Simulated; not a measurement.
# Be2CTi2Na2S4, PBE: a self-consistent calculation at fixed positions

Program: an electronic-structure code (development build), plane waves with its own PAW datasets. The cell is a stack of two films. It was generated, and needn't be a real material.

## Input

Lengths are in Å, energies in eV and positions fractional. Keys for the starting density, mixing and convergence are left out.

```yaml
crystal:
  lattice:
    - [3.264641, 0.031109, 0.070566]
    - [1.659261, 2.879044, 0.001119]
    - [0.38293, -0.21407, 17.457427]
  atoms:
    - { symbol: Be, position: [0.612776, 0.274568, 0.097251] }
    - { symbol: Be, position: [0.922571, 0.618066, 0.028327] }
    - { symbol: C, position: [0.31587, 0.921618, 0.059557] }
    - { symbol: Ti, position: [0.927327, 0.973031, 0.267649] }
    - { symbol: Ti, position: [0.576868, 0.638192, 0.707718] }
    - { symbol: Na, position: [0.269681, 0.296534, 0.489571] }
    - { symbol: Na, position: [0.929561, 0.974224, 0.929831] }
    - { symbol: S, position: [0.277283, 0.306662, 0.197763] }
    - { symbol: S, position: [0.946863, 0.980829, 0.628233] }
    - { symbol: S, position: [0.635863, 0.654083, 0.344339] }
    - { symbol: S, position: [0.275664, 0.337306, 0.787909] }
kpoints:
  mp_grid: { grid: [6, 6, 1], shift: [0.5, 0.5, 0.5] }
magnetization:
  spin_polarized: false
scf:
  occupations: { method: fermi_dirac }
  lower_state_search: "off"
hamiltonian:
  pseudopotentials: { kind: paw }
  xc: pbe
basis:
  ecutwfc: 420
```

## Result

- Free energy: -12022.5778 eV per cell, -1092.9616 eV per atom (its zero depends on the PAW datasets)
- Energy extrapolated to zero smearing: -12022.5076 eV per cell
- Valence electrons: 74
- k-points at the start of the run: 18
- Spin: not polarised

Electrons near each atom are the smooth valence density's integral over a sphere (radii in Å: Be 1.31, C 1.06, Ti 1.40, Na 1.40, S 1.32). The spheres may overlap, only waves up to 11 Å⁻¹ are summed, and the values aren't ionic charges.

| Atom | Electrons |
|---|---|
| Be 1 | 2.47 |
| Be 2 | 2.40 |
| C 3 | 3.75 |
| Ti 4 | 11.81 |
| Ti 5 | 11.51 |
| Na 6 | 8.23 |
| Na 7 | 8.44 |
| S 8 | 5.84 |
| S 9 | 5.56 |
| S 10 | 5.61 |
| S 11 | 5.56 |

Long-wave Fourier components of the smooth valence density, as its integral over the cell times exp(-iG·r), in electrons:

| h k l | d, Å | Re | Im |
|---|---|---|---|
| 0 0 1 | 17.441 | -2.14 | -0.51 |
| 0 0 2 | 8.721 | -13.2 | -1.54 |
| 0 0 3 | 5.814 | 8.45 | 4.67 |
| 0 0 4 | 4.360 | 15.2 | 6.75 |
| 0 0 5 | 3.488 | -15.9 | -2.79 |
| 0 0 6 | 2.907 | -3.56 | 2.46 |
| 0 1 0 | 2.862 | 7.47 | 0.29 |
| 1 1 0 | 2.858 | 4.35 | 3.31 |
| 0 1 -1 | 2.836 | 11.4 | 10.6 |
| 1 1 1 | 2.833 | 13.1 | 2.24 |
| 0 1 1 | 2.813 | 4.78 | -2.47 |
| 1 0 0 | 2.810 | 4.07 | -1.04 |
| 1 1 -1 | 2.809 | 1.87 | 1.02 |
| 1 0 1 | 2.797 | 4.08 | -2.73 |

This state isn't known to be the ground state.
